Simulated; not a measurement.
# Au2Rb2Se2, PBEsol with spin-orbit coupling: a self-consistent calculation at fixed positions

Program: an electronic-structure code (development build), plane waves with its own PAW datasets. The cell is strained, with displaced atoms. It was generated, and needn't be a real material.

## Input

Lengths are in Å, energies in eV and positions fractional. Keys for the starting density, mixing and convergence are left out.

```yaml
crystal:
  lattice:
    - [3.345747, 4.090921, 0.04562]
    - [3.419436, -4.150902, -0.05785]
    - [0.012162, -0.08375, -6.937457]
  atoms:
    - { symbol: Au, position: [0.028955, 0.018693, 0.993811] }
    - { symbol: Au, position: [0.03359, 0.992037, 0.517525] }
    - { symbol: Rb, position: [0.38039, 0.656909, 0.762386] }
    - { symbol: Rb, position: [0.60648, 0.400904, 0.264519] }
    - { symbol: Se, position: [0.838038, 0.220253, 0.756618] }
    - { symbol: Se, position: [0.196654, 0.795553, 0.252647] }
kpoints:
  mp_grid: { grid: [4, 4, 3], shift: [0.5, 0.5, 0.0] }
magnetization:
  noncollinear: true
  spin_orbit: true
scf:
  occupations: { method: gaussian, width: 0.0207 }
hamiltonian:
  pseudopotentials: { kind: paw_fr }
  xc: pbesol
basis:
  ecutwfc: 420
```

## Result

- Free energy: -43375.1467 eV per cell, -7229.1911 eV per atom (its zero depends on the PAW datasets)
- Energy extrapolated to zero smearing: -43375.1467 eV per cell
- Valence electrons: 88
- k-points at the start of the run: 24
- Spin: spinor wavefunctions, with every site's spin moment under 0.01 μB

Electrons near each atom are the smooth valence density's integral over a sphere (radii in Å: Au 1.40, Rb 1.40, Se 1.40). The spheres may overlap, only waves up to 11 Å⁻¹ are summed, and the values aren't ionic charges.

| Atom | Electrons |
|---|---|
| Au 1 | 18.01 |
| Au 2 | 17.90 |
| Rb 3 | 7.47 |
| Rb 4 | 7.44 |
| Se 5 | 15.27 |
| Se 6 | 15.21 |

Long-wave Fourier components of the smooth valence density, as the integral over the cell of the density times exp(-iG·r), in electrons:

| h k l | d, Å | Re | Im |
|---|---|---|---|
| 0 0 1 | 6.936 | 0.35 | 2.56 |
| 0 1 0 | 5.274 | 29.6 | 0.28 |
| 1 0 0 | 5.183 | 33.3 | -7.98 |
| 0 1 1 | 4.236 | 17.2 | -0.07 |
| 1 0 -1 | 4.178 | 15.7 | -4.55 |
| 0 1 -1 | 4.162 | -16.8 | -4.92 |
| 1 0 1 | 4.126 | -14.8 | 5.38 |
| 1 -1 0 | 4.120 | 9.04 | -3.35 |
| 1 -1 -1 | 3.581 | 24.6 | 3.26 |
| 1 -1 1 | 3.504 | -24.0 | 4.43 |
| 0 0 2 | 3.468 | -7.69 | 1.20 |
| 1 1 0 | 3.382 | 56.6 | -10.7 |
| 1 1 1 | 3.044 | 5.41 | -0.93 |
| 1 1 -1 | 3.036 | -5.69 | -2.70 |

This state isn't known to be the ground state.
